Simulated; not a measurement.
# Cs2Ni2Hg6, PBE: a self-consistent calculation at fixed positions

Program: an electronic-structure code (development build), plane waves with its own PAW datasets. The cell is a known structure type with other elements put in, at an estimated volume. It was generated, and needn't be a real material.

## Input

Lengths are in Å, energies in eV and positions fractional. Keys for the starting density, mixing and convergence are left out.

```yaml
crystal:
  lattice:
    - [7.179536, 0.0, 0.0]
    - [-3.589768, 6.217663, 0.0]
    - [0.0, 0.0, 6.014643]
  atoms:
    - { symbol: Cs, position: [0.3333, 0.6667, 0.75] }
    - { symbol: Cs, position: [0.6666, 0.3333, 0.25] }
    - { symbol: Ni, position: [0.0, 0.0, 0.0] }
    - { symbol: Ni, position: [0.0, 0.0, 0.5] }
    - { symbol: Hg, position: [0.15948, 0.31895, 0.25] }
    - { symbol: Hg, position: [0.84053, 0.15948, 0.75] }
    - { symbol: Hg, position: [0.68105, 0.84053, 0.25] }
    - { symbol: Hg, position: [0.84052, 0.68105, 0.75] }
    - { symbol: Hg, position: [0.15947, 0.84052, 0.25] }
    - { symbol: Hg, position: [0.31895, 0.15947, 0.75] }
kpoints:
  mp_grid: { grid: [3, 3, 3], shift: [0.0, 0.0, 0.0] }
magnetization:
  spin_polarized: false
scf:
  occupations: { method: gaussian, width: 0.0129 }
  lower_state_search: "off"
hamiltonian:
  pseudopotentials: { kind: paw }
  xc: pbe
basis:
  ecutwfc: 420
```

## Result

- Free energy: -105900.6226 eV per cell, -10590.0623 eV per atom (its zero depends on the PAW datasets)
- Energy extrapolated to zero smearing: -105900.6211 eV per cell
- Valence electrons: 174
- k-points at the start of the run: 8
- Spin: not polarised

Electrons near each atom are the smooth valence density's integral over a sphere (radii in Å: Cs 1.40, Ni 1.38, Hg 1.40). The spheres may overlap, only waves up to 11 Å⁻¹ are summed, and the values aren't ionic charges.

| Atom | Electrons |
|---|---|
| Cs 1 | 6.73 |
| Cs 2 | 6.73 |
| Ni 3 | 17.94 |
| Ni 4 | 17.94 |
| Hg 5 | 18.66 |
| Hg 6 | 18.66 |
| Hg 7 | 18.66 |
| Hg 8 | 18.66 |
| Hg 9 | 18.66 |
| Hg 10 | 18.66 |

Long-wave Fourier components of the smooth valence density, as its integral over the cell times exp(-iG·r), in electrons:

| h k l | d, Å | Re | Im |
|---|---|---|---|
| 0 1 0 | 6.218 | 50.1 | 0.00 |
| 1 0 0 | 6.218 | 50.1 | 0.00 |
| 1 -1 0 | 6.218 | 50.1 | 0.00 |
| 0 1 1 | 4.323 | 15.8 | 0.00 |
| 0 1 -1 | 4.323 | -15.8 | 0.00 |
| 1 0 1 | 4.323 | -15.8 | 0.00 |
| 1 0 -1 | 4.323 | 15.8 | 0.00 |
| 1 -1 1 | 4.323 | 15.8 | 0.00 |
| 1 -1 -1 | 4.323 | -15.8 | 0.00 |
| 1 1 0 | 3.590 | 9.70 | 0.00 |
| 1 -2 0 | 3.590 | 9.70 | 0.00 |
| 2 -1 0 | 3.590 | 9.70 | 0.01 |
| 0 2 0 | 3.109 | -13.8 | 0.00 |
| 2 0 0 | 3.109 | -13.8 | 0.00 |

This state isn't known to be the ground state.
